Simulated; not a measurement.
# BaNd2CoO5, a composed functional: a self-consistent calculation at fixed positions

Program: an electronic-structure code (development build), plane waves with its own PAW datasets. The cell is strained, with displaced atoms. It was generated, and needn't be a real material.

## Input

Lengths are in Å, energies in eV and positions fractional. Keys for the starting density, mixing and convergence are left out.

```yaml
crystal:
  lattice:
    - [0.0989, 5.877554, 0.069704]
    - [3.83583, 0.063232, -0.010896]
    - [1.984247, 2.901345, -5.88677]
  atoms:
    - { symbol: Ba, position: [0.995324, 0.008512, 0.004583] }
    - { symbol: Nd, position: [0.69547, 0.204251, 0.600221] }
    - { symbol: Nd, position: [0.289809, 0.811754, 0.401309] }
    - { symbol: Co, position: [0.507078, 0.495052, 0.01047] }
    - { symbol: O, position: [0.50332, 0.975327, 0.00569] }
    - { symbol: O, position: [0.101295, 0.358697, 0.299712] }
    - { symbol: O, position: [0.602829, 0.350202, 0.292024] }
    - { symbol: O, position: [0.885281, 0.627569, 0.707642] }
    - { symbol: O, position: [0.395154, 0.635324, 0.708326] }
kpoints:
  mp_grid: { grid: [4, 5, 3], shift: [0.5, 0.5, 0.5] }
magnetization:
  spin_polarized: false
scf:
  occupations: { method: fermi_dirac }
  lower_state_search: "off"
hamiltonian:
  pseudopotentials: { kind: paw }
  xc: { exchange: { pbe: 0.61, b88: 0.39 }, correlation: pbe }
basis:
  ecutwfc: 420
```

## Result

- Free energy: -28617.3841 eV per cell, -3179.7093 eV per atom (its zero depends on the PAW datasets)
- Energy extrapolated to zero smearing: -28616.7944 eV per cell
- Valence electrons: 85
- k-points at the start of the run: 30
- Spin: not polarised

Electrons near each atom are the smooth valence density's integral over a sphere (radii in Å: Ba 1.40, Nd 1.40, Co 1.39, O 0.95). The spheres may overlap, only waves up to 11 Å⁻¹ are summed, and the values aren't ionic charges.

| Atom | Electrons |
|---|---|
| Ba 1 | 7.36 |
| Nd 2 | 11.64 |
| Nd 3 | 11.63 |
| Co 4 | 16.94 |
| O 5 | 5.74 |
| O 6 | 5.62 |
| O 7 | 5.62 |
| O 8 | 5.61 |
| O 9 | 5.60 |

Long-wave Fourier components of the smooth valence density, as its integral over the cell times exp(-iG·r), in electrons:

| h k l | d, Å | Re | Im |
|---|---|---|---|
| 0 0 1 | 5.915 | 4.17 | -1.26 |
| 1 0 0 | 5.311 | -20.4 | 1.01 |
| 1 0 1 | 5.212 | -21.0 | 1.57 |
| 0 1 1 | 3.654 | -10.7 | 0.04 |
| 0 1 0 | 3.641 | -11.7 | -0.75 |
| 1 0 -1 | 3.310 | -2.10 | 0.69 |
| 1 1 1 | 3.261 | -1.37 | -1.51 |
| 1 0 2 | 3.239 | -1.12 | 3.08 |
| 1 -1 0 | 3.163 | -2.29 | -1.19 |
| 0 0 2 | 2.957 | 8.98 | -1.84 |
| 2 0 1 | 2.937 | 14.8 | -1.68 |
| 1 1 0 | 2.865 | 21.0 | -1.16 |
| 1 1 2 | 2.846 | 20.6 | -2.53 |
| 1 -1 -1 | 2.810 | 21.1 | 1.33 |

This state isn't known to be the ground state.
